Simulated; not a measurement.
# B3La3Pt6, r2SCAN with spin-orbit coupling: a self-consistent calculation at fixed positions

Program: an electronic-structure code (development build), plane waves with its own PAW datasets. The cell matches entry 1511208 of the Crystallography Open Database, at 0.997 times its volume per atom.

## Input

Lengths are in Å, energies in eV and positions fractional. Keys for the starting density, mixing and convergence are left out.

```yaml
crystal:
  lattice:
    - [5.515788, 0.0, 0.0]
    - [-2.757894, 4.776817, 0.0]
    - [0.0, 0.0, 7.88863]
  atoms:
    - { symbol: B, position: [0.5, 0.0, 0.5] }
    - { symbol: B, position: [0.5, 0.5, 0.83333] }
    - { symbol: B, position: [0.0, 0.5, 0.16667] }
    - { symbol: La, position: [0.5, 0.0, 0.0] }
    - { symbol: La, position: [0.5, 0.5, 0.33333] }
    - { symbol: La, position: [0.0, 0.5, 0.66667] }
    - { symbol: Pt, position: [0.1516, 0.3032, 0.0] }
    - { symbol: Pt, position: [0.8484, 0.1516, 0.33333] }
    - { symbol: Pt, position: [0.6968, 0.8484, 0.66667] }
    - { symbol: Pt, position: [0.8484, 0.6968, 0.0] }
    - { symbol: Pt, position: [0.1516, 0.8484, 0.33333] }
    - { symbol: Pt, position: [0.3032, 0.1516, 0.66667] }
kpoints:
  mp_grid: { grid: [4, 4, 3], shift: [0.0, 0.0, 0.0] }
magnetization:
  noncollinear: true
  spin_orbit: true
scf:
  occupations: { method: methfessel_paxton, width: 0.0168 }
hamiltonian:
  pseudopotentials: { kind: paw_fr }
  xc: r2scan
basis:
  ecutwfc: 500
```

## Result

- Free energy: -94304.9180 eV per cell, -7858.7432 eV per atom (its zero depends on the PAW datasets)
- Energy extrapolated to zero smearing: -94304.9180 eV per cell
- Valence electrons: 150
- k-points at the start of the run: 8
- Spin: spinor wavefunctions, with every site's spin moment under 0.01 μB

Electrons near each atom are the smooth valence density's integral over a sphere (radii in Å: B 1.15, La 1.40, Pt 1.40). The spheres may overlap, only waves up to 11 Å⁻¹ are summed, and the values aren't ionic charges.

| Atom | Electrons |
|---|---|
| B 1 | 3.14 |
| B 2 | 3.14 |
| B 3 | 3.14 |
| La 4 | 8.26 |
| La 5 | 8.26 |
| La 6 | 8.26 |
| Pt 7 | 17.22 |
| Pt 8 | 17.22 |
| Pt 9 | 17.22 |
| Pt 10 | 17.22 |
| Pt 11 | 17.22 |
| Pt 12 | 17.22 |

Long-wave Fourier components of the smooth valence density, as its integral over the cell times exp(-iG·r), in electrons:

| h k l | d, Å | Re | Im |
|---|---|---|---|
| 0 1 0 | 4.777 | 15.0 | 0.00 |
| 1 0 0 | 4.777 | 15.0 | 0.00 |
| 1 -1 0 | 4.777 | 15.0 | 0.00 |
| 0 1 1 | 4.086 | -16.5 | 0.00 |
| 0 1 -1 | 4.086 | -16.5 | 0.00 |
| 1 0 1 | 4.086 | 8.24 | -14.3 |
| 1 0 -1 | 4.086 | 8.24 | 14.3 |
| 1 -1 1 | 4.086 | 8.24 | 14.3 |
| 1 -1 -1 | 4.086 | 8.24 | -14.3 |
| 0 1 2 | 3.042 | -9.13 | 0.00 |
| 0 1 -2 | 3.042 | -9.13 | 0.00 |
| 1 0 2 | 3.042 | 4.56 | 7.90 |
| 1 0 -2 | 3.042 | 4.56 | -7.90 |
| 1 -1 2 | 3.042 | 4.56 | -7.90 |

This state isn't known to be the ground state.
